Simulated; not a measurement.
# Pt3Sn2K2, r2SCAN: a self-consistent calculation at fixed positions

Program: an electronic-structure code (development build), plane waves with its own PAW datasets. The cell is a known structure type with other elements put in, at an estimated volume. It was generated, and needn't be a real material.

## Input

Lengths are in Å, energies in eV and positions fractional. Keys for the starting density, mixing and convergence are left out.

```yaml
crystal:
  lattice:
    - [3.117092, 1.799655, 4.961241]
    - [-3.117092, 1.799655, 4.961241]
    - [0.0, -3.599309, 4.961241]
  atoms:
    - { symbol: Pt, position: [0.0, 0.0, 0.5] }
    - { symbol: Pt, position: [0.5, 0.0, 0.0] }
    - { symbol: Pt, position: [0.0, 0.5, 0.0] }
    - { symbol: Sn, position: [0.24013, 0.24013, 0.24013] }
    - { symbol: Sn, position: [0.75987, 0.75987, 0.75987] }
    - { symbol: K, position: [0.0, 0.0, 0.0] }
    - { symbol: K, position: [0.5, 0.5, 0.5] }
kpoints:
  mp_grid: { grid: [4, 4, 4], shift: [0.0, 0.0, 0.0] }
magnetization:
  spin_polarized: false
scf:
  occupations: { method: tetrahedron }
  lower_state_search: "off"
hamiltonian:
  pseudopotentials: { kind: paw }
  xc: r2scan
basis:
  ecutwfc: 500
```

## Result

- Free energy: -52759.5052 eV per cell, -7537.0722 eV per atom (its zero depends on the PAW datasets)
- Valence electrons: 100
- k-points at the start of the run: 13
- Spin: not polarised

Electrons near each atom are the smooth valence density's integral over a sphere (radii in Å: Pt 1.40, Sn 1.40, K 1.40). The spheres may overlap, only waves up to 11 Å⁻¹ are summed, and the values aren't ionic charges.

| Atom | Electrons |
|---|---|
| Pt 1 | 17.88 |
| Pt 2 | 17.88 |
| Pt 3 | 17.88 |
| Sn 4 | 14.04 |
| Sn 5 | 14.04 |
| K 6 | 7.96 |
| K 7 | 7.94 |

Long-wave Fourier components of the smooth valence density, as its integral over the cell times exp(-iG·r), in electrons:

| h k l | d, Å | Re | Im |
|---|---|---|---|
| 0 0 1 | 5.075 | 16.5 | 0.00 |
| 0 1 0 | 5.075 | 16.5 | 0.00 |
| 1 0 0 | 5.075 | 16.5 | 0.00 |
| 1 1 1 | 4.961 | -48.9 | 0.00 |
| 1 1 0 | 4.370 | -21.8 | 0.00 |
| 0 1 1 | 4.370 | -21.8 | 0.00 |
| 1 0 1 | 4.370 | -21.8 | 0.00 |
| 0 1 -1 | 3.117 | 15.8 | 0.00 |
| 1 0 -1 | 3.117 | 15.8 | 0.00 |
| 1 -1 0 | 3.117 | 15.8 | 0.00 |
| 1 1 2 | 3.064 | 15.2 | 0.00 |
| 1 2 1 | 3.064 | 15.2 | 0.00 |
| 2 1 1 | 3.064 | 15.2 | 0.00 |
| 1 1 -1 | 2.656 | -28.0 | 0.00 |

This state isn't known to be the ground state.
